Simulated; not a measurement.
# BrCl4, a composed functional: a self-consistent calculation at fixed positions

Program: an electronic-structure code (development build), plane waves with its own PAW datasets. The system is an isolated atom, molecule or cluster in a periodic box.

## Input

Lengths are in Å, energies in eV and positions fractional. Keys for the starting density, mixing and convergence are left out.

```yaml
crystal:
  lattice:
    - [13.485384, 0.0, 0.0]
    - [0.0, 13.260113, 0.0]
    - [0.0, 0.0, 13.130618]
  atoms:
    - { symbol: Br, position: [0.485140034, 0.535850932, 0.468585659] }
    - { symbol: Cl, position: [0.497439971, 0.596319265, 0.613449389] }
    - { symbol: Cl, position: [0.449129234, 0.382775644, 0.475573189] }
    - { symbol: Cl, position: [0.623618541, 0.559931151, 0.391183578] }
    - { symbol: Cl, position: [0.376381459, 0.617224356, 0.386550611] }
kpoints:
  mp_grid: { grid: [1, 1, 1], shift: [0.0, 0.0, 0.0] }
magnetization:
  spin_polarized: true
scf:
  occupations: { method: fermi_dirac, width: 0.0496 }
hamiltonian:
  pseudopotentials: { kind: paw }
  xc:
    exchange: { pbe: { weight: 1.0, kappa: 0.965, mu: 0.1781 } }
    correlation: lda
basis:
  ecutwfc: 420
```

## Result

- Free energy: -7155.2032 eV per cell, -1431.0406 eV per atom (its zero depends on the PAW datasets)
- Energy extrapolated to zero smearing: -7155.1860 eV per cell
- Valence electrons: 35
- k-points at the start of the run: 1
- Spin: collinear
- Total spin moment of the cell: about -1.0 μB

Electrons near each atom are the smooth valence density's integral over a sphere (radii in Å: Br 1.40, Cl 1.28). The spheres may overlap, only waves up to 11 Å⁻¹ are summed, and the values aren't ionic charges. The spin moments are the program's own, from other spheres that don't overlap.

| Atom | Electrons | Spin moment, μB |
|---|---|---|
| Br 1 | 6.83 | -0.23 |
| Cl 2 | 6.29 | -0.04 |
| Cl 3 | 6.28 | -0.03 |
| Cl 4 | 6.26 | -0.17 |
| Cl 5 | 6.27 | -0.12 |

Long-wave Fourier components of the smooth valence density, as its integral over the cell times exp(-iG·r), in electrons:

| h k l | d, Å | Re | Im |
|---|---|---|---|
| 1 0 0 | 13.485 | -29.3 | -2.81 |
| 0 1 0 | 13.260 | -28.2 | 7.82 |
| 0 0 1 | 13.131 | -28.5 | -6.65 |
| 1 1 0 | 9.455 | 23.9 | -4.50 |
| 1 -1 0 | 9.455 | 23.5 | 7.04 |
| 1 0 1 | 9.408 | 23.7 | 6.47 |
| 1 0 -1 | 9.408 | 24.6 | -1.35 |
| 0 1 1 | 9.330 | 24.6 | 0.43 |
| 0 1 -1 | 9.330 | 21.5 | -10.4 |
| 1 1 1 | 7.673 | -19.9 | -1.66 |
| 1 1 -1 | 7.673 | -18.8 | 6.20 |
| 1 -1 1 | 7.673 | -19.6 | -7.43 |
| 1 -1 -1 | 7.673 | -19.9 | -2.34 |
| 2 0 0 | 6.743 | 16.5 | 4.82 |

This state isn't known to be the ground state.
